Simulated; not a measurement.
# Cl2Sr3O5Co2, PBE +U: a self-consistent calculation at fixed positions

Program: an electronic-structure code (development build), plane waves with its own PAW datasets. The cell is strained, with displaced atoms. It was generated, and needn't be a real material.

## Input

Lengths are in Å, energies in eV and positions fractional. Keys for the starting density, mixing and convergence are left out.

```yaml
crystal:
  lattice:
    - [-0.095483, 3.900145, -0.070657]
    - [3.889103, -0.095483, 0.056151]
    - [1.724523, 2.119126, -11.669207]
  atoms:
    - { symbol: Cl, position: [0.318625, 0.309241, 0.408751] }
    - { symbol: Cl, position: [0.699167, 0.71051, 0.569516] }
    - { symbol: Sr, position: [0.225662, 0.138705, 0.66951] }
    - { symbol: Sr, position: [0.844446, 0.844136, 0.313284] }
    - { symbol: Sr, position: [0.95031, 0.978304, 0.999018] }
    - { symbol: O, position: [0.505251, 0.478841, 0.995476] }
    - { symbol: O, position: [0.072806, 0.567444, 0.804519] }
    - { symbol: O, position: [0.603177, 0.062279, 0.817563] }
    - { symbol: O, position: [0.914858, 0.391525, 0.19843] }
    - { symbol: O, position: [0.412746, 0.904913, 0.181238] }
    - { symbol: Co, position: [0.43088, 0.422505, 0.16447] }
    - { symbol: Co, position: [0.580063, 0.5511, 0.831895] }
kpoints:
  mp_grid: { grid: [5, 5, 2], shift: [0.0, 0.5, 0.5] }
magnetization:
  spin_polarized: false
scf:
  occupations: { method: fermi_dirac }
  lower_state_search: "off"
hamiltonian:
  pseudopotentials: { kind: paw }
  xc: pbe
  hubbard:
    projectors: all-electron-ortho-atomic
    sites: [{ species: Co, l: d, u_eff: 6.56 }]
basis:
  ecutwfc: 420
```

## Result

- Free energy: -25883.6784 eV per cell, -2156.9732 eV per atom (its zero depends on the PAW datasets)
- Energy extrapolated to zero smearing: -25883.6657 eV per cell
- Valence electrons: 108
- k-points at the start of the run: 25
- Spin: not polarised

Electrons near each atom are the smooth valence density's integral over a sphere (radii in Å: Cl 1.28, Sr 1.40, O 0.95, Co 1.39). The spheres may overlap, only waves up to 11 Å⁻¹ are summed, and the values aren't ionic charges.

| Atom | Electrons |
|---|---|
| Cl 1 | 6.30 |
| Cl 2 | 6.31 |
| Sr 3 | 8.14 |
| Sr 4 | 8.25 |
| Sr 5 | 8.01 |
| O 6 | 5.66 |
| O 7 | 5.65 |
| O 8 | 5.66 |
| O 9 | 5.67 |
| O 10 | 5.68 |
| Co 11 | 16.99 |
| Co 12 | 17.13 |

Eigenvalues of the Hubbard occupation matrices (for one spin):

- Co 11 3d: 0.27 0.37 0.99 0.99 1.00
- Co 12 3d: 0.28 0.36 0.99 0.99 1.00

Long-wave Fourier components of the smooth valence density, as its integral over the cell times exp(-iG·r), in electrons:

| h k l | d, Å | Re | Im |
|---|---|---|---|
| 0 0 1 | 11.653 | 20.8 | -0.85 |
| 0 0 2 | 5.826 | -21.5 | 0.05 |
| 0 0 3 | 3.884 | -23.8 | 1.53 |
| 1 0 1 | 3.864 | -16.8 | 1.68 |
| 0 1 0 | 3.849 | -19.5 | -1.55 |
| 1 0 0 | 3.819 | -22.5 | 2.87 |
| 0 1 1 | 3.814 | -17.1 | -1.56 |
| 1 0 2 | 3.533 | -6.77 | 3.14 |
| 0 1 -1 | 3.514 | -5.91 | -0.64 |
| 0 1 2 | 3.436 | -0.62 | -1.04 |
| 1 0 -1 | 3.433 | -5.26 | 3.95 |
| 1 0 3 | 3.042 | 16.5 | -0.19 |
| 0 1 -2 | 3.026 | 15.8 | 3.16 |
| 0 1 3 | 2.944 | 19.9 | 2.17 |

This state isn't known to be the ground state.
